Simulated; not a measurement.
# Mg2NiCe, r2SCAN: a self-consistent calculation at fixed positions

Program: an electronic-structure code (development build), plane waves with its own PAW datasets. The cell is a known structure type with other elements put in, at an estimated volume. It was generated, and needn't be a real material.

## Input

Lengths are in Å, energies in eV and positions fractional. Keys for the starting density, mixing and convergence are left out.

```yaml
crystal:
  lattice:
    - [0.0, 3.650127, 3.650127]
    - [3.650127, 0.0, 3.650127]
    - [3.650127, 3.650127, 0.0]
  atoms:
    - { symbol: Mg, position: [0.25, 0.25, 0.25] }
    - { symbol: Mg, position: [0.75, 0.75, 0.75] }
    - { symbol: Ni, position: [0.5, 0.5, 0.5] }
    - { symbol: Ce, position: [0.0, 0.0, 0.0] }
kpoints:
  mp_grid: { grid: [4, 4, 4], shift: [0.0, 0.0, 0.0] }
magnetization:
  spin_polarized: false
scf:
  occupations: { method: fermi_dirac }
  lower_state_search: standard
hamiltonian:
  pseudopotentials: { kind: paw }
  xc: r2scan
basis:
  ecutwfc: 500
```

## Result

- Free energy: -16286.5172 eV per cell, -4071.6293 eV per atom (its zero depends on the PAW datasets)
- Energy extrapolated to zero smearing: -16286.3705 eV per cell
- Valence electrons: 50
- k-points at the start of the run: 8
- Spin: not polarised

Electrons near each atom are the smooth valence density's integral over a sphere (radii in Å: Mg 1.40, Ni 1.38, Ce 1.40). The spheres may overlap, only waves up to 11 Å⁻¹ are summed, and the values aren't ionic charges.

| Atom | Electrons |
|---|---|
| Mg 1 | 8.91 |
| Mg 2 | 8.91 |
| Ni 3 | 17.10 |
| Ce 4 | 9.30 |

Long-wave Fourier components of the smooth valence density, as the integral over the cell of the density times exp(-iG·r), in electrons:

| h k l | d, Å | Re | Im |
|---|---|---|---|
| 0 1 0 | 4.215 | -8.56 | 0.00 |
| 1 0 0 | 4.215 | -8.56 | 0.00 |
| 1 1 1 | 4.215 | -8.56 | 0.00 |
| 0 0 1 | 4.215 | -8.56 | 0.00 |
| 0 1 1 | 3.650 | 5.42 | 0.00 |
| 1 0 1 | 3.650 | 5.42 | 0.00 |
| 1 1 0 | 3.650 | 5.42 | 0.00 |
| 1 1 2 | 2.581 | 29.0 | 0.00 |
| 1 2 1 | 2.581 | 29.0 | 0.00 |
| 1 -1 0 | 2.581 | 29.0 | 0.00 |
| 2 1 1 | 2.581 | 29.0 | 0.00 |
| 0 1 -1 | 2.581 | 29.0 | 0.00 |
| 1 0 -1 | 2.581 | 29.0 | 0.00 |
| 0 2 1 | 2.201 | -8.98 | 0.00 |

This state isn't known to be the ground state. Spin polarisation was switched off, and a magnetic state may lie much lower.
